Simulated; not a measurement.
# In2Te4Li2, a composed functional: a self-consistent calculation at fixed positions

Program: an electronic-structure code (development build), plane waves with its own PAW datasets. The cell is a known structure type with other elements put in, at an estimated volume, with no exact symmetry. It was generated, and needn't be a real material.

## Input

Lengths are in Å, energies in eV and positions fractional. Keys for the starting density, mixing and convergence are left out.

```yaml
crystal:
  lattice:
    - [-4.07808745, 4.04079481, 3.51687539]
    - [4.06985502, -4.06724558, 3.53787985]
    - [4.10121499, 4.09037313, -3.5473713]
  atoms:
    - { symbol: In, position: [0.764142, 0.274511, 0.498426] }
    - { symbol: In, position: [0.237289, 0.750206, 0.508495] }
    - { symbol: Te, position: [0.673318, 0.175508, 0.826891] }
    - { symbol: Te, position: [0.166549, 0.317034, 0.496149] }
    - { symbol: Te, position: [0.325567, 0.82817, 0.155747] }
    - { symbol: Te, position: [0.83715, 0.686153, 0.526842] }
    - { symbol: Li, position: [0.256959, 0.253292, 0.002304] }
    - { symbol: Li, position: [0.727274, 0.734639, 0.997882] }
kpoints:
  mp_grid: { grid: [4, 4, 3], shift: [0.5, 0.0, 0.5] }
magnetization:
  spin_polarized: false
scf:
  occupations: { method: gaussian, width: 0.0265 }
  lower_state_search: "off"
hamiltonian:
  pseudopotentials: { kind: paw }
  xc: { exchange: rpbe, correlation: pbe }
basis:
  ecutwfc: 420
```

## Result

- Free energy: -39581.0130 eV per cell, -4947.6266 eV per atom (its zero depends on the PAW datasets)
- Energy extrapolated to zero smearing: -39581.0130 eV per cell
- Valence electrons: 96
- k-points at the start of the run: 24
- Spin: not polarised

Electrons near each atom are the smooth valence density's integral over a sphere (radii in Å: In 1.40, Te 1.40, Li 1.40). The spheres may overlap, only waves up to 11 Å⁻¹ are summed, and the values aren't ionic charges.

| Atom | Electrons |
|---|---|
| In 1 | 11.74 |
| In 2 | 11.66 |
| Te 3 | 14.25 |
| Te 4 | 14.24 |
| Te 5 | 14.19 |
| Te 6 | 14.31 |
| Li 7 | 2.21 |
| Li 8 | 2.21 |

Long-wave Fourier components of the smooth valence density, as the integral over the cell of the density times exp(-iG·r), in electrons:

| h k l | d, Å | Re | Im |
|---|---|---|---|
| 0 0 1 | 5.780 | -30.1 | 3.18 |
| 1 -1 0 | 5.747 | -28.3 | -1.95 |
| 0 1 -1 | 5.348 | 1.00 | 1.61 |
| 1 0 -1 | 5.346 | -0.11 | -1.46 |
| 0 1 0 | 5.334 | -0.23 | 0.07 |
| 1 0 0 | 5.309 | 2.67 | -0.24 |
| 1 -1 -1 | 4.085 | -4.77 | 1.19 |
| 1 -1 1 | 4.065 | -1.04 | 1.02 |
| 1 1 -1 | 3.527 | 22.6 | 0.41 |
| 1 0 -2 | 3.255 | 28.9 | -1.12 |
| 0 1 -2 | 3.251 | -33.7 | 0.98 |
| 0 1 1 | 3.241 | 26.7 | 0.25 |
| 1 -2 0 | 3.238 | -28.0 | -0.26 |
| 1 -2 1 | 3.236 | 28.8 | -0.64 |

This state isn't known to be the ground state.
